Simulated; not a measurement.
# Mn2O4, PBE with spin-orbit coupling: a self-consistent calculation at fixed positions

Program: an electronic-structure code (development build), plane waves with its own PAW datasets. The cell is a known structure type with other elements put in, then strained and with its atoms displaced. It was generated, and needn't be a real material.

## Input

Lengths are in Å, energies in eV and positions fractional. Keys for the starting density, mixing and convergence are left out.

```yaml
crystal:
  lattice:
    - [4.437296, 0.026536, -0.015046]
    - [0.026536, 4.3806, 0.015976]
    - [-0.01022, 0.010852, 2.962267]
  atoms:
    - { symbol: Mn, position: [0.00271, 0.031591, 0.956945], spin: 4.5, spin_axis: [0.13477, -0.79667, -0.5892] }
    - { symbol: Mn, position: [0.499254, 0.518279, 0.488524], spin: 4.5, spin_axis: [0.83535, 0.43271, 0.33905] }
    - { symbol: O, position: [0.310727, 0.31907, 0.966548] }
    - { symbol: O, position: [0.21272, 0.81474, 0.507808] }
    - { symbol: O, position: [0.702058, 0.723724, 0.973] }
    - { symbol: O, position: [0.829917, 0.179535, 0.509723] }
kpoints:
  mp_grid: { grid: [4, 4, 6], shift: [0.5, 0.5, 0.5] }
magnetization:
  noncollinear: true
  spin_orbit: true
scf:
  occupations: { method: fermi_dirac }
hamiltonian:
  pseudopotentials: { kind: paw_fr }
  xc: pbe
basis:
  ecutwfc: 420
```

## Result

- Free energy: -10067.1828 eV per cell, -1677.8638 eV per atom (its zero depends on the PAW datasets)
- Energy extrapolated to zero smearing: -10067.1688 eV per cell
- Valence electrons: 54
- k-points at the start of the run: 96
- Spin: spinor wavefunctions
- Total spin moment of the cell: about (0.0, 0.0, 0.0) μB

Electrons near each atom are the smooth valence density's integral over a sphere (radii in Å: Mn 1.40, O 0.95). The spheres may overlap, only waves up to 11 Å⁻¹ are summed, and the values aren't ionic charges. The spin moments are the program's own, under a smooth weight round each atom that overlaps its neighbours', so an atom can show some of a neighbour's spin and they needn't add up to the total.

| Atom | Electrons | Spin moment (x, y, z), μB |
|---|---|---|
| Mn 1 | 16.27 | -1.30, -1.88, -0.29 |
| Mn 2 | 15.54 | 1.34, 1.94, 0.30 |
| O 3 | 5.72 | 0.08, 0.12, 0.02 |
| O 4 | 5.71 | -0.01, -0.02, 0.00 |
| O 5 | 5.67 | 0.07, 0.10, 0.01 |
| O 6 | 5.81 | -0.28, -0.40, -0.06 |

Long-wave Fourier components of the smooth valence density, as its integral over the cell times exp(-iG·r), in electrons:

| h k l | d, Å | Re | Im |
|---|---|---|---|
| 1 0 0 | 4.437 | 0.23 | -0.65 |
| 0 1 0 | 4.380 | 1.09 | -0.46 |
| 1 1 0 | 3.136 | 22.3 | -3.15 |
| 1 -1 0 | 3.099 | 23.1 | 4.93 |
| 0 0 1 | 2.962 | -0.48 | 4.17 |
| 1 0 -1 | 2.471 | 12.2 | -2.34 |
| 0 1 1 | 2.462 | 12.6 | 0.27 |
| 1 0 1 | 2.456 | 12.4 | 3.08 |
| 0 1 -1 | 2.445 | 11.2 | -5.14 |
| 2 0 0 | 2.219 | 6.31 | 1.60 |
| 0 2 0 | 2.190 | 5.64 | -3.71 |
| 1 1 1 | 2.154 | -11.9 | 1.82 |
| 1 1 -1 | 2.153 | -12.3 | -0.04 |
| 1 -1 -1 | 2.152 | 11.2 | -2.22 |

This state isn't known to be the ground state.
